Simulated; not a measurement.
# Ge2SiY4, PBEsol: a self-consistent calculation at fixed positions

Program: an electronic-structure code (development build), plane waves with its own PAW datasets. The cell is a known structure type with other elements put in, at an estimated volume, with no exact symmetry. It was generated, and needn't be a real material.

## Input

Lengths are in Å, energies in eV and positions fractional. Keys for the starting density, mixing and convergence are left out.

```yaml
crystal:
  lattice:
    - [5.55560691, -0.00579507, -0.01415217]
    - [-2.78282225, 4.81681868, -0.00648519]
    - [-2.79885137, 1.58609993, 7.69089608]
  atoms:
    - { symbol: Ge, position: [0.419973, 0.593841, 0.242954] }
    - { symbol: Ge, position: [0.266642, 0.732874, 0.796118] }
    - { symbol: Si, position: [0.142291, 0.874978, 0.379011] }
    - { symbol: "Y", position: [0.84827, 0.178367, 0.518881] }
    - { symbol: "Y", position: [0.709231, 0.281494, 0.10311] }
    - { symbol: "Y", position: [0.004246, 0.989097, 0.99682] }
    - { symbol: "Y", position: [0.517555, 0.455867, 0.6213] }
kpoints:
  mp_grid: { grid: [4, 4, 3], shift: [0.5, 0.0, 0.5] }
magnetization:
  spin_polarized: false
scf:
  occupations: { method: gaussian, width: 0.203 }
  lower_state_search: "off"
hamiltonian:
  pseudopotentials: { kind: paw }
  xc: pbesol
basis:
  ecutwfc: 420
```

## Result

- Free energy: -24307.3237 eV per cell, -3472.4748 eV per atom (its zero depends on the PAW datasets)
- Energy extrapolated to zero smearing: -24307.2216 eV per cell
- Valence electrons: 76
- k-points at the start of the run: 24
- Spin: not polarised

Electrons near each atom are the smooth valence density's integral over a sphere (radii in Å: Ge 1.40, Si 1.40, Y 1.40). The spheres may overlap, only waves up to 11 Å⁻¹ are summed, and the values aren't ionic charges.

| Atom | Electrons |
|---|---|
| Ge 1 | 12.65 |
| Ge 2 | 12.51 |
| Si 3 | 2.86 |
| Y 4 | 8.85 |
| Y 5 | 8.83 |
| Y 6 | 8.83 |
| Y 7 | 8.81 |

Long-wave Fourier components of the smooth valence density, as its integral over the cell times exp(-iG·r), in electrons:

| h k l | d, Å | Re | Im |
|---|---|---|---|
| 0 0 1 | 7.688 | 2.66 | -0.72 |
| 0 1 0 | 4.718 | -7.26 | 3.92 |
| 1 -1 -1 | 4.716 | -7.82 | 2.36 |
| 1 0 0 | 4.700 | -7.52 | -4.97 |
| 1 0 -1 | 4.449 | -2.12 | -8.02 |
| 1 -1 0 | 4.442 | -2.20 | 10.2 |
| 0 1 1 | 4.434 | 0.59 | 9.04 |
| 0 0 2 | 3.844 | -4.89 | -7.35 |
| 0 1 -1 | 3.706 | 10.8 | 0.96 |
| 1 -1 -2 | 3.699 | 8.35 | -1.72 |
| 1 0 1 | 3.679 | 11.3 | 1.54 |
| 1 0 -2 | 3.341 | 4.90 | 11.7 |
| 1 -1 1 | 3.329 | 3.41 | -11.6 |
| 0 1 2 | 3.321 | 2.74 | -13.0 |

This state isn't known to be the ground state.
